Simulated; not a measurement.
# LaBAl2Ru2, a composed functional: a self-consistent calculation at fixed positions

Program: an electronic-structure code (development build), plane waves with its own PAW datasets. The cell is a slab in vacuum. It was generated, and needn't be a real material.

## Input

Lengths are in Å, energies in eV and positions fractional. Keys for the starting density, mixing and convergence are left out.

```yaml
crystal:
  lattice:
    - [6.991329, 0.0, 0.0]
    - [-0.090284, 4.226467, 0.0]
    - [0.0, 0.0, 19.60153581]
  atoms:
    - { symbol: La, position: [0.642933, 0.006743, 0.47869488] }
    - { symbol: B, position: [0.318458, 0.002701, 0.56636051] }
    - { symbol: Al, position: [0.30494, 0.49861, 0.43363949] }
    - { symbol: Al, position: [0.979544, 0.506973, 0.51958372] }
    - { symbol: Ru, position: [0.136658, 0.002791, 0.47434243] }
    - { symbol: Ru, position: [0.315916, 0.491588, 0.56398003] }
kpoints:
  mp_grid: { grid: [3, 4, 1], shift: [0.0, 0.5, 0.0] }
magnetization:
  spin_polarized: false
scf:
  occupations: { method: fermi_dirac }
  lower_state_search: "off"
hamiltonian:
  pseudopotentials: { kind: paw }
  xc:
    exchange: { pbe: { weight: 1.0, kappa: 0.497, mu: 0.1528 } }
    correlation: lyp
efield:
  axis: 3
  dipole_correction: true
  amplitude: -0.091
basis:
  ecutwfc: 420
```

## Result

- Free energy: -19018.8341 eV per cell, -3169.8057 eV per atom (its zero depends on the PAW datasets)
- Energy extrapolated to zero smearing: -19018.7517 eV per cell
- Valence electrons: 52
- k-points at the start of the run: 6
- Spin: not polarised

Electrons near each atom are the smooth valence density's integral over a sphere (radii in Å: La 1.40, B 1.15, Al 1.40, Ru 1.40). The spheres may overlap, only waves up to 11 Å⁻¹ are summed, and the values aren't ionic charges.

| Atom | Electrons |
|---|---|
| La 1 | 8.14 |
| B 2 | 2.75 |
| Al 3 | 2.14 |
| Al 4 | 2.19 |
| Ru 5 | 15.18 |
| Ru 6 | 15.20 |

Long-wave Fourier components of the smooth valence density, as its integral over the cell times exp(-iG·r), in electrons:

| h k l | d, Å | Re | Im |
|---|---|---|---|
| 0 0 1 | 19.602 | -48.9 | 2.65 |
| 0 0 2 | 9.801 | 40.5 | -4.39 |
| 1 0 0 | 6.990 | -1.44 | -21.7 |
| 1 0 1 | 6.584 | 5.16 | 17.0 |
| 1 0 -1 | 6.584 | -3.44 | 22.9 |
| 0 0 3 | 6.534 | -29.2 | 4.54 |
| 1 0 2 | 5.691 | -6.89 | -9.80 |
| 1 0 -2 | 5.691 | 8.21 | -20.6 |
| 0 0 4 | 4.900 | 17.5 | -2.91 |
| 1 0 3 | 4.773 | 6.40 | 1.88 |
| 1 0 -3 | 4.773 | -11.6 | 15.8 |
| 0 1 0 | 4.226 | 5.62 | -1.12 |
| 0 1 1 | 4.131 | -6.02 | -5.18 |
| 0 1 -1 | 4.131 | -6.41 | 7.29 |

This state isn't known to be the ground state.
